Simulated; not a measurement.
# Rb3F6Hg, HSE06: a self-consistent calculation at fixed positions

Program: an electronic-structure code (development build), plane waves with its own PAW datasets. The cell is a known structure type with other elements put in, then strained and with its atoms displaced. It was generated, and needn't be a real material.

## Input

Lengths are in Å, energies in eV and positions fractional. Keys for the starting density, mixing and convergence are left out.

```yaml
crystal:
  lattice:
    - [0.038251, 6.290377, 0.035458]
    - [6.612249, 0.038251, -0.003098]
    - [3.327488, 3.138712, -4.769951]
  atoms:
    - { symbol: Rb, position: [0.511206, 0.518099, 0.998888] }
    - { symbol: F, position: [0.210054, 0.195676, 0.584462] }
    - { symbol: F, position: [0.790185, 0.788097, 0.400508] }
    - { symbol: Rb, position: [0.741695, 0.254359, 0.505872] }
    - { symbol: Rb, position: [0.258067, 0.747614, 0.464293] }
    - { symbol: F, position: [0.004662, 0.286364, 0.026842] }
    - { symbol: F, position: [0.279679, 0.022843, 0.980544] }
    - { symbol: F, position: [0.991, 0.699227, 0.016449] }
    - { symbol: F, position: [0.71419, 0.023493, 0.961261] }
    - { symbol: Hg, position: [0.996142, 0.004292, 0.998417] }
kpoints:
  mp_grid: { grid: [2, 2, 2], shift: [0, 0, 0] }
magnetization:
  spin_polarized: false
scf:
  occupations: { method: fermi_dirac }
hamiltonian:
  pseudopotentials: { kind: paw }
  xc: hse06
basis:
  ecutwfc: 420
```

## Result

The hybrid ran on the mesh above. Its free energy and density were then corrected to a 4×4×4 mesh, by adding the change that a PBE run showed between the two meshes.

- Free energy: -28473.8456 eV per cell, -2847.3846 eV per atom (its zero depends on the PAW datasets)
- Valence electrons: 89
- k-points at the start of the run: 8
- Spin: not polarised

Electrons near each atom are the smooth valence density's integral over a sphere (radii in Å: Rb 1.40, F 0.96, Hg 1.40). The spheres may overlap, only waves up to 11 Å⁻¹ are summed, and the values aren't ionic charges.

| Atom | Electrons |
|---|---|
| Rb 1 | 7.43 |
| F 2 | 6.79 |
| F 3 | 6.82 |
| Rb 4 | 7.50 |
| Rb 5 | 7.46 |
| F 6 | 6.79 |
| F 7 | 6.94 |
| F 8 | 6.79 |
| F 9 | 6.81 |
| Hg 10 | 20.16 |

Long-wave Fourier components of the smooth valence density, as its integral over the cell times exp(-iG·r), in electrons:

| h k l | d, Å | Re | Im |
|---|---|---|---|
| 0 1 1 | 5.443 | 25.1 | 1.89 |
| 0 1 0 | 5.438 | 23.1 | -1.64 |
| 1 0 0 | 5.283 | 23.3 | 1.06 |
| 1 0 1 | 5.230 | 23.1 | -1.25 |
| 0 0 1 | 4.786 | 24.6 | -0.90 |
| 1 1 1 | 4.584 | 14.7 | -0.58 |
| 1 -1 0 | 4.530 | 16.9 | 0.00 |
| 1 1 0 | 3.323 | 11.3 | -1.35 |
| 0 2 1 | 3.306 | 40.6 | 0.07 |
| 1 -1 -1 | 3.304 | 12.3 | 0.67 |
| 1 1 2 | 3.299 | 9.43 | -0.23 |
| 1 -1 1 | 3.276 | 12.3 | 1.39 |
| 2 0 1 | 3.145 | 39.1 | -1.89 |
| 0 1 2 | 2.875 | 4.57 | 1.86 |

This state isn't known to be the ground state.
